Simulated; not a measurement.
# Ba2CoO6W, r2SCAN +U: a self-consistent calculation at fixed positions

Program: an electronic-structure code (development build), plane waves with its own PAW datasets. The cell is strained, with displaced atoms. It was generated, and needn't be a real material.

## Input

Lengths are in Å, energies in eV and positions fractional. Keys for the starting density, mixing and convergence are left out.

```yaml
crystal:
  lattice:
    - [-0.03141, 4.135068, 4.13627]
    - [4.204675, -0.035594, 4.140453]
    - [4.113247, 4.047823, 0.055834]
  atoms:
    - { symbol: Ba, position: [0.264437, 0.263038, 0.247368] }
    - { symbol: Ba, position: [0.752445, 0.746755, 0.761597] }
    - { symbol: Co, position: [0.991208, 0.007184, 0.027634] }
    - { symbol: O, position: [0.749833, 0.250262, 0.264148] }
    - { symbol: O, position: [0.268365, 0.731084, 0.264962] }
    - { symbol: O, position: [0.254884, 0.732965, 0.752481] }
    - { symbol: O, position: [0.723746, 0.271956, 0.754557] }
    - { symbol: O, position: [0.260767, 0.253431, 0.732443] }
    - { symbol: O, position: [0.73671, 0.73538, 0.263627] }
    - { symbol: W, position: [0.48786, 0.500227, 0.502391] }
kpoints:
  mp_grid: { grid: [4, 4, 4], shift: [0.5, 0.0, 0.5] }
magnetization:
  spin_polarized: false
scf:
  occupations: { method: gaussian, width: 0.031 }
  lower_state_search: "off"
hamiltonian:
  pseudopotentials: { kind: paw }
  xc: r2scan
  hubbard:
    projectors: all-electron-ortho-atomic
    sites:
      - { species: Co, l: d, u_eff: 2.66 }
      - { species: W, l: d, u_eff: 2.08 }
basis:
  ecutwfc: 500
```

## Result

- Free energy: -30873.7653 eV per cell, -3087.3765 eV per atom (its zero depends on the PAW datasets)
- Energy extrapolated to zero smearing: -30873.7653 eV per cell
- Valence electrons: 87
- k-points at the start of the run: 32
- Spin: not polarised

Electrons near each atom are the smooth valence density's integral over a sphere (radii in Å: Ba 1.40, Co 1.39, O 0.95, W 1.40). The spheres may overlap, only waves up to 11 Å⁻¹ are summed, and the values aren't ionic charges.

| Atom | Electrons |
|---|---|
| Ba 1 | 7.38 |
| Ba 2 | 7.36 |
| Co 3 | 16.35 |
| O 4 | 5.72 |
| O 5 | 5.77 |
| O 6 | 5.68 |
| O 7 | 5.69 |
| O 8 | 5.73 |
| O 9 | 5.70 |
| W 10 | 12.99 |

Eigenvalues of the Hubbard occupation matrices (for one spin):

- Co 3 3d: 0.17 0.59 0.99 0.99 0.99
- W 10 5d: 0.36 0.36 0.37 0.38 0.40

Long-wave Fourier components of the smooth valence density, as its integral over the cell times exp(-iG·r), in electrons:

| h k l | d, Å | Re | Im |
|---|---|---|---|
| 0 1 0 | 4.819 | 1.21 | -0.71 |
| 1 0 0 | 4.814 | 1.50 | 0.09 |
| 1 1 1 | 4.766 | 3.21 | -2.95 |
| 0 0 1 | 4.680 | 3.06 | -2.33 |
| 0 1 1 | 4.173 | 22.8 | -2.86 |
| 1 1 0 | 4.110 | 23.3 | 1.85 |
| 1 0 1 | 4.108 | 23.2 | -0.34 |
| 1 -1 0 | 2.972 | 17.4 | 1.73 |
| 1 2 1 | 2.950 | 16.7 | -4.78 |
| 2 1 1 | 2.924 | 16.7 | -2.10 |
| 1 0 -1 | 2.907 | 16.4 | 3.75 |
| 0 1 -1 | 2.887 | 16.5 | 1.92 |
| 1 1 2 | 2.885 | 15.8 | -2.53 |
| 0 2 1 | 2.538 | 4.83 | -2.71 |

This state isn't known to be the ground state.
